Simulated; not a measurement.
# Sb4Se6, PBE: a self-consistent calculation at fixed positions

Program: an electronic-structure code (development build), plane waves with its own PAW datasets. The cell is a crystal's, with a point defect. It was generated, and needn't be a real material.

## Input

Lengths are in Å, energies in eV and positions fractional. Keys for the starting density, mixing and convergence are left out.

```yaml
crystal:
  lattice:
    - [-0.001684, 3.934161, -0.052007]
    - [7.009673, -1.970098, 0.024977]
    - [0.852151, 0.128948, -9.700984]
  atoms:
    - { symbol: Sb, position: [0.211063, 0.420103, 0.856304] }
    - { symbol: Se, position: [0.800953, 0.58975, 0.141636] }
    - { symbol: Sb, position: [0.609943, 0.220014, 0.55815] }
    - { symbol: Sb, position: [0.364791, 0.774662, 0.443991] }
    - { symbol: Se, position: [0.026325, 0.065376, 0.710528] }
    - { symbol: Se, position: [0.959008, 0.939362, 0.282164] }
    - { symbol: Se, position: [0.798492, 0.560767, 0.659891] }
    - { symbol: Se, position: [0.212015, 0.435232, 0.337318] }
    - { symbol: Sb, position: [0.392105, 0.751478, 0.968887] }
    - { symbol: Se, position: [0.637222, 0.251386, 0.034138] }
kpoints:
  mp_grid: { grid: [5, 3, 2], shift: [0.5, 0.0, 0.0] }
magnetization:
  spin_polarized: false
scf:
  occupations: { method: fermi_dirac, width: 0.1244 }
  lower_state_search: "off"
hamiltonian:
  pseudopotentials: { kind: paw }
  xc: pbe
total_charge: -1
basis:
  ecutwfc: 420
```

## Result

- Free energy: -58743.3191 eV per cell, -5874.3319 eV per atom (its zero depends on the PAW datasets)
- Energy extrapolated to zero smearing: -58743.2136 eV per cell
- Valence electrons: 157
- k-points at the start of the run: 16
- Spin: not polarised

Electrons near each atom are the smooth valence density's integral over a sphere (radii in Å: Sb 1.40, Se 1.40). The spheres may overlap, only waves up to 11 Å⁻¹ are summed, and the values aren't ionic charges.

| Atom | Electrons |
|---|---|
| Sb 1 | 13.12 |
| Se 2 | 14.89 |
| Sb 3 | 13.06 |
| Sb 4 | 13.01 |
| Se 5 | 15.03 |
| Se 6 | 14.92 |
| Se 7 | 15.02 |
| Se 8 | 14.93 |
| Sb 9 | 13.11 |
| Se 10 | 14.92 |

Long-wave Fourier components of the smooth valence density, as its integral over the cell times exp(-iG·r), in electrons:

| h k l | d, Å | Re | Im |
|---|---|---|---|
| 0 0 1 | 9.698 | -2.23 | -1.52 |
| 0 1 0 | 6.982 | -19.5 | -0.69 |
| 0 1 1 | 5.918 | 4.91 | 0.38 |
| 0 1 -1 | 5.444 | -25.1 | -0.85 |
| 0 0 2 | 4.849 | -0.81 | -4.37 |
| 0 1 2 | 4.157 | -10.8 | -0.70 |
| 0 1 -2 | 3.829 | 3.42 | -1.58 |
| 1 -1 0 | 3.789 | 0.22 | -1.56 |
| 1 0 0 | 3.783 | 6.12 | 4.07 |
| 1 0 1 | 3.584 | -6.63 | 4.10 |
| 1 -1 1 | 3.531 | -3.19 | -1.30 |
| 1 -1 -1 | 3.527 | -3.59 | 0.05 |
| 0 2 0 | 3.491 | 3.46 | -2.63 |
| 1 0 -1 | 3.467 | -6.72 | 5.29 |

This state isn't known to be the ground state.
